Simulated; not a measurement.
# Ga2B6Ce, r2SCAN: a self-consistent calculation at fixed positions

Program: an electronic-structure code (development build), plane waves with its own PAW datasets. The cell is a known structure type with other elements put in, at an estimated volume. It was generated, and needn't be a real material.

## Input

Lengths are in Å, energies in eV and positions fractional. Keys for the starting density, mixing and convergence are left out.

```yaml
crystal:
  lattice:
    - [0.0, 0.0, 3.252291]
    - [3.438915, -4.360502, 1.626146]
    - [3.438915, 4.360502, -1.626146]
  atoms:
    - { symbol: Ga, position: [0.152, 0.848, 0.152] }
    - { symbol: Ga, position: [0.848, 0.152, 0.848] }
    - { symbol: B, position: [0.33, 0.88, 0.54] }
    - { symbol: B, position: [0.67, 0.12, 0.46] }
    - { symbol: B, position: [0.67, 0.54, 0.88] }
    - { symbol: B, position: [0.33, 0.46, 0.12] }
    - { symbol: B, position: [0.5, 0.865, 0.865] }
    - { symbol: B, position: [0.5, 0.135, 0.135] }
    - { symbol: Ce, position: [0.0, 0.5, 0.5] }
kpoints:
  mp_grid: { grid: [6, 4, 4], shift: [0.5, 0.5, 0.5] }
magnetization:
  spin_polarized: false
scf:
  occupations: { method: methfessel_paxton, width: 0.0116 }
  lower_state_search: standard
hamiltonian:
  pseudopotentials: { kind: paw }
  xc: r2scan
basis:
  ecutwfc: 500
```

## Result

- Free energy: -15105.1653 eV per cell, -1678.3517 eV per atom (its zero depends on the PAW datasets)
- Energy extrapolated to zero smearing: -15105.1653 eV per cell
- Valence electrons: 56
- k-points at the start of the run: 30
- Spin: not polarised

Electrons near each atom are the smooth valence density's integral over a sphere (radii in Å: Ga 1.40, B 1.15, Ce 1.40). The spheres may overlap, only waves up to 11 Å⁻¹ are summed, and the values aren't ionic charges.

| Atom | Electrons |
|---|---|
| Ga 1 | 12.52 |
| Ga 2 | 12.52 |
| B 3 | 2.83 |
| B 4 | 2.83 |
| B 5 | 2.83 |
| B 6 | 2.83 |
| B 7 | 3.20 |
| B 8 | 3.20 |
| Ce 9 | 9.56 |

Long-wave Fourier components of the smooth valence density, as its integral over the cell times exp(-iG·r), in electrons:

| h k l | d, Å | Re | Im |
|---|---|---|---|
| 0 0 1 | 5.400 | 6.36 | 0.00 |
| 0 1 0 | 5.400 | 6.36 | 0.00 |
| 0 1 1 | 3.439 | 18.8 | 0.00 |
| 1 0 0 | 3.047 | 9.49 | 0.00 |
| 1 1 -1 | 3.047 | 9.50 | 0.00 |
| 1 0 -1 | 2.940 | 13.3 | 0.00 |
| 1 1 0 | 2.940 | 13.3 | 0.00 |
| 0 0 2 | 2.700 | -0.17 | 0.00 |
| 0 2 0 | 2.700 | -0.17 | 0.00 |
| 0 1 -2 | 2.678 | -17.2 | 0.00 |
| 0 2 -1 | 2.678 | -17.2 | 0.00 |
| 1 0 1 | 2.438 | -10.0 | 0.00 |
| 1 1 -2 | 2.438 | -10.0 | 0.00 |
| 1 2 -1 | 2.438 | -10.0 | 0.00 |

This state isn't known to be the ground state.
